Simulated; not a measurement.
# ScN, r2SCAN: a self-consistent calculation at fixed positions

Program: an electronic-structure code (development build), plane waves with its own PAW datasets. The cell is a known structure type with other elements put in, then strained and with its atoms displaced. It was generated, and needn't be a real material.

## Input

Lengths are in Å, energies in eV and positions fractional. Keys for the starting density, mixing and convergence are left out.

```yaml
crystal:
  lattice:
    - [-0.002238, 2.270548, 2.274384]
    - [2.276001, -0.008233, 2.280379]
    - [2.263978, 2.264519, 0.003791]
  atoms:
    - { symbol: Sc, position: [0.958802, 0.961042, 0.076761] }
    - { symbol: "N", position: [0.552135, 0.476058, 0.480333] }
kpoints:
  mp_grid: { grid: [7, 7, 7], shift: [0.5, 0.0, 0.5] }
magnetization:
  spin_polarized: false
scf:
  occupations: { method: fermi_dirac }
  lower_state_search: "off"
hamiltonian:
  pseudopotentials: { kind: paw }
  xc: r2scan
basis:
  ecutwfc: 500
```

## Result

- Free energy: -2529.5761 eV per cell, -1264.7881 eV per atom (its zero depends on the PAW datasets)
- Energy extrapolated to zero smearing: -2529.5761 eV per cell
- Valence electrons: 16
- k-points at the start of the run: 172
- Spin: not polarised

Electrons near each atom are the smooth valence density's integral over a sphere (radii in Å: Sc 1.40, N 1.02). The spheres may overlap, only waves up to 11 Å⁻¹ are summed, and the values aren't ionic charges.

| Atom | Electrons |
|---|---|
| Sc 1 | 9.98 |
| N 2 | 4.97 |

Long-wave Fourier components of the smooth valence density, as the integral over the cell of the density times exp(-iG·r), in electrons:

| h k l | d, Å | Re | Im |
|---|---|---|---|
| 0 1 0 | 2.634 | 2.36 | 0.90 |
| 1 0 0 | 2.625 | 2.47 | 2.47 |
| 1 1 1 | 2.622 | 2.48 | 0.29 |
| 0 0 1 | 2.616 | 1.87 | -3.00 |
| 1 1 0 | 2.276 | 6.78 | 1.81 |
| 1 0 1 | 2.272 | 7.26 | -1.60 |
| 0 1 1 | 2.271 | 7.17 | -0.39 |
| 1 -1 0 | 1.611 | 3.88 | -0.54 |
| 1 2 1 | 1.611 | 3.89 | 0.84 |
| 0 1 -1 | 1.608 | 3.30 | 1.86 |
| 2 1 1 | 1.607 | 3.79 | 0.29 |
| 1 0 -1 | 1.604 | 3.13 | 1.31 |
| 1 1 2 | 1.601 | 3.68 | -1.13 |
| 1 2 0 | 1.375 | 0.68 | 1.32 |

This state isn't known to be the ground state.
